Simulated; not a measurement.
# Se8In4Tl4, r2SCAN: a self-consistent calculation at fixed positions

Program: an electronic-structure code (development build), plane waves with its own PAW datasets. The cell is a slab in vacuum. It was generated, and needn't be a real material.

## Input

Lengths are in Å, energies in eV and positions fractional. Keys for the starting density, mixing and convergence are left out.

```yaml
crystal:
  lattice:
    - [6.511378, 0.0, 0.0]
    - [1.734969, 6.27952, 0.0]
    - [0.0, 0.0, 19.991928]
  atoms:
    - { symbol: Se, position: [0.194191, 0.84317, 0.211434] }
    - { symbol: Se, position: [0.615973, 0.268924, 0.467419] }
    - { symbol: Se, position: [0.640558, 0.983093, 0.082404] }
    - { symbol: Se, position: [0.060058, 0.403112, 0.340368] }
    - { symbol: Se, position: [0.223508, 0.573627, 0.044447] }
    - { symbol: Se, position: [0.650672, 0.990013, 0.296298] }
    - { symbol: Se, position: [0.786032, 0.434521, 0.172145] }
    - { symbol: Se, position: [0.202561, 0.854206, 0.429242] }
    - { symbol: In, position: [0.316038, 0.317572, 0.19182] }
    - { symbol: In, position: [0.730355, 0.729476, 0.447628] }
    - { symbol: In, position: [0.108388, 0.101925, 0.06486] }
    - { symbol: In, position: [0.524328, 0.525332, 0.320764] }
    - { symbol: Tl, position: [0.603234, 0.610278, 0.06487] }
    - { symbol: Tl, position: [0.026983, 0.014733, 0.321051] }
    - { symbol: Tl, position: [0.810153, 0.815779, 0.190091] }
    - { symbol: Tl, position: [0.234528, 0.235758, 0.447861] }
kpoints:
  mp_grid: { grid: [3, 3, 1], shift: [0.0, 0.5, 0.0] }
magnetization:
  spin_polarized: false
scf:
  occupations: { method: fermi_dirac }
  lower_state_search: "off"
hamiltonian:
  pseudopotentials: { kind: paw }
  xc: r2scan
basis:
  ecutwfc: 500
```

## Result

- Free energy: -112107.5781 eV per cell, -7006.7236 eV per atom (its zero depends on the PAW datasets)
- Energy extrapolated to zero smearing: -112107.5317 eV per cell
- Valence electrons: 232
- k-points at the start of the run: 5
- Spin: not polarised

Electrons near each atom are the smooth valence density's integral over a sphere (radii in Å: Se 1.40, In 1.40, Tl 1.40). The spheres may overlap, only waves up to 11 Å⁻¹ are summed, and the values aren't ionic charges.

| Atom | Electrons |
|---|---|
| Se 1 | 15.07 |
| Se 2 | 14.89 |
| Se 3 | 15.08 |
| Se 4 | 15.06 |
| Se 5 | 14.89 |
| Se 6 | 15.11 |
| Se 7 | 15.07 |
| Se 8 | 15.05 |
| In 9 | 11.23 |
| In 10 | 11.20 |
| In 11 | 11.21 |
| In 12 | 11.23 |
| Tl 13 | 11.37 |
| Tl 14 | 11.47 |
| Tl 15 | 11.51 |
| Tl 16 | 11.37 |

Long-wave Fourier components of the smooth valence density, as its integral over the cell times exp(-iG·r), in electrons:

| h k l | d, Å | Re | Im |
|---|---|---|---|
| 0 0 1 | 19.992 | -5.11 | -145 |
| 0 0 2 | 9.996 | 5.91 | -1.21 |
| 0 0 3 | 6.664 | -6.98 | -53.0 |
| 0 1 0 | 6.279 | 5.55 | 5.08 |
| 1 0 0 | 6.276 | -1.31 | -0.88 |
| 0 1 1 | 5.991 | -1.68 | 8.92 |
| 0 1 -1 | 5.991 | -13.1 | 22.0 |
| 1 0 1 | 5.988 | 2.59 | -4.58 |
| 1 0 -1 | 5.988 | -3.94 | 7.09 |
| 0 1 2 | 5.317 | 2.76 | 0.12 |
| 0 1 -2 | 5.317 | -14.3 | -8.33 |
| 1 0 2 | 5.315 | -1.94 | -1.51 |
| 1 0 -2 | 5.315 | -25.9 | -17.0 |
| 1 1 0 | 5.183 | 1.97 | 3.05 |

This state isn't known to be the ground state.
